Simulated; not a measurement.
# Cl6Ti2, r2SCAN +U: a self-consistent calculation at fixed positions

Program: an electronic-structure code (development build), plane waves with its own PAW datasets. The cell is a known structure type with other elements put in, at an estimated volume. It was generated, and needn't be a real material.

## Input

Lengths are in Å, energies in eV and positions fractional. Keys for the starting density, mixing and convergence are left out.

```yaml
crystal:
  lattice:
    - [0.0, 6.862212, 0.0]
    - [5.980285, -3.431106, 0.0]
    - [-1.862988, -3.431106, -5.731934]
  atoms:
    - { symbol: Cl, position: [0.7369, 0.0, 0.0] }
    - { symbol: Cl, position: [0.2631, 0.0, 0.0] }
    - { symbol: Cl, position: [0.86675, 0.1744, 0.5591] }
    - { symbol: Cl, position: [0.13325, 0.8256, 0.4409] }
    - { symbol: Cl, position: [0.37403, 0.55276, 0.1953] }
    - { symbol: Cl, position: [0.62597, 0.44724, 0.8047] }
    - { symbol: Ti, position: [0.57133, 0.91264, 0.23002], spin: 0.3 }
    - { symbol: Ti, position: [0.42867, 0.08736, 0.76998], spin: 0.3 }
kpoints:
  mp_grid: { grid: [4, 3, 3], shift: [0.0, 0.5, 0.0] }
magnetization:
  spin_polarized: true
scf:
  occupations: { method: fermi_dirac, width: 0.0127 }
hamiltonian:
  pseudopotentials: { kind: paw }
  xc: r2scan
  hubbard:
    projectors: all-electron-ortho-atomic
    sites: [{ species: Ti, l: d, u_eff: 4.81 }]
    double_counting: amf
basis:
  ecutwfc: 500
```

## Result

- Free energy: -11525.7695 eV per cell, -1440.7212 eV per atom (its zero depends on the PAW datasets)
- Energy extrapolated to zero smearing: -11525.7695 eV per cell
- Valence electrons: 66
- k-points at the start of the run: 19 (the crystal's symmetry wasn't imposed)
- Spin: collinear
- Total spin moment of the cell: about 0.0 μB

Electrons near each atom are the smooth valence density's integral over a sphere (radii in Å: Cl 1.28, Ti 1.40). The spheres may overlap, only waves up to 11 Å⁻¹ are summed, and the values aren't ionic charges. The spin moments are the program's own, from other spheres that don't overlap.

| Atom | Electrons | Spin moment, μB |
|---|---|---|
| Cl 1 | 6.34 | 0.00 |
| Cl 2 | 6.34 | 0.00 |
| Cl 3 | 6.32 | -0.02 |
| Cl 4 | 6.32 | 0.02 |
| Cl 5 | 6.31 | -0.02 |
| Cl 6 | 6.31 | 0.02 |
| Ti 7 | 11.44 | -0.59 |
| Ti 8 | 11.44 | 0.59 |

Long-wave Fourier components of the smooth valence density, as the integral over the cell of the density times exp(-iG·r), in electrons:

| h k l | d, Å | Re | Im |
|---|---|---|---|
| 0 0 1 | 5.732 | 7.16 | 0.00 |
| 0 1 0 | 5.687 | 22.9 | 0.00 |
| 1 0 -1 | 5.605 | -10.9 | 0.00 |
| 1 -1 0 | 5.605 | -10.9 | 0.00 |
| 1 0 0 | 4.920 | -18.5 | 0.00 |
| 1 -1 -1 | 4.920 | -18.5 | 0.00 |
| 0 1 -1 | 4.857 | -11.8 | 0.00 |
| 0 1 1 | 3.529 | 17.6 | 0.00 |
| 1 0 -2 | 3.466 | 19.8 | 0.00 |
| 1 -1 1 | 3.466 | 19.8 | 0.00 |
| 1 1 -1 | 3.447 | -10.3 | 0.00 |
| 1 -2 0 | 3.447 | -10.3 | 0.00 |
| 2 -1 -1 | 3.431 | 24.3 | 0.00 |
| 1 0 1 | 2.993 | -8.64 | 0.00 |

This state isn't known to be the ground state.
